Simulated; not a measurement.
# Ge3Yb3Ag3, PBE: a self-consistent calculation at fixed positions

Program: an electronic-structure code (development build), plane waves with its own PAW datasets. The cell is strained, with displaced atoms. It was generated, and needn't be a real material.

## Input

Lengths are in Å, energies in eV and positions fractional. Keys for the starting density, mixing and convergence are left out.

```yaml
crystal:
  lattice:
    - [7.293472, 0.021348, 0.001784]
    - [-3.628248, 6.353482, -0.209934]
    - [0.001047, -0.141654, 4.062262]
  atoms:
    - { symbol: Ge, position: [0.998844, 0.999967, 0.007834] }
    - { symbol: Yb, position: [0.590806, 0.007869, 0.989755] }
    - { symbol: Yb, position: [0.42568, 0.4253, 0.012754] }
    - { symbol: Yb, position: [0.999324, 0.580334, 0.984181] }
    - { symbol: Ge, position: [0.33664, 0.674389, 0.50407] }
    - { symbol: Ge, position: [0.665951, 0.334886, 0.497734] }
    - { symbol: Ag, position: [0.25723, 0.000923, 0.499754] }
    - { symbol: Ag, position: [0.747239, 0.747658, 0.486245] }
    - { symbol: Ag, position: [0.997142, 0.25783, 0.519017] }
kpoints:
  mp_grid: { grid: [3, 3, 5], shift: [0.0, 0.5, 0.0] }
magnetization:
  spin_polarized: false
scf:
  occupations: { method: fermi_dirac }
  lower_state_search: "off"
hamiltonian:
  pseudopotentials: { kind: paw }
  xc: pbe
basis:
  ecutwfc: 420
```

## Result

- Free energy: -77046.1489 eV per cell, -8560.6832 eV per atom (its zero depends on the PAW datasets)
- Energy extrapolated to zero smearing: -77045.9323 eV per cell
- Valence electrons: 171
- k-points at the start of the run: 23
- Spin: not polarised

Electrons near each atom are the smooth valence density's integral over a sphere (radii in Å: Ge 1.40, Yb 1.40, Ag 1.40). The spheres may overlap, only waves up to 11 Å⁻¹ are summed, and the values aren't ionic charges.

| Atom | Electrons |
|---|---|
| Ge 1 | 12.91 |
| Yb 2 | 22.04 |
| Yb 3 | 22.03 |
| Yb 4 | 22.03 |
| Ge 5 | 13.03 |
| Ge 6 | 13.07 |
| Ag 7 | 18.09 |
| Ag 8 | 18.12 |
| Ag 9 | 18.10 |

Long-wave Fourier components of the smooth valence density, as its integral over the cell times exp(-iG·r), in electrons:

| h k l | d, Å | Re | Im |
|---|---|---|---|
| 0 1 0 | 6.353 | -0.13 | -0.11 |
| 1 0 0 | 6.341 | -0.10 | 2.56 |
| 1 -1 0 | 6.309 | -0.86 | 0.01 |
| 0 0 1 | 4.055 | 0.73 | 1.64 |
| 1 1 0 | 3.672 | -3.17 | 4.23 |
| 1 -2 0 | 3.653 | -5.37 | 2.91 |
| 2 -1 0 | 3.647 | -7.17 | -3.07 |
| 0 1 -1 | 3.528 | -7.07 | -0.83 |
| 1 0 -1 | 3.469 | -5.02 | -1.72 |
| 1 -1 1 | 3.466 | -6.12 | -5.31 |
| 1 0 1 | 3.366 | -4.44 | 4.57 |
| 1 -1 -1 | 3.360 | -2.58 | 6.32 |
| 0 1 1 | 3.318 | -4.77 | -0.37 |
| 0 2 0 | 3.176 | 22.1 | -0.96 |

This state isn't known to be the ground state.
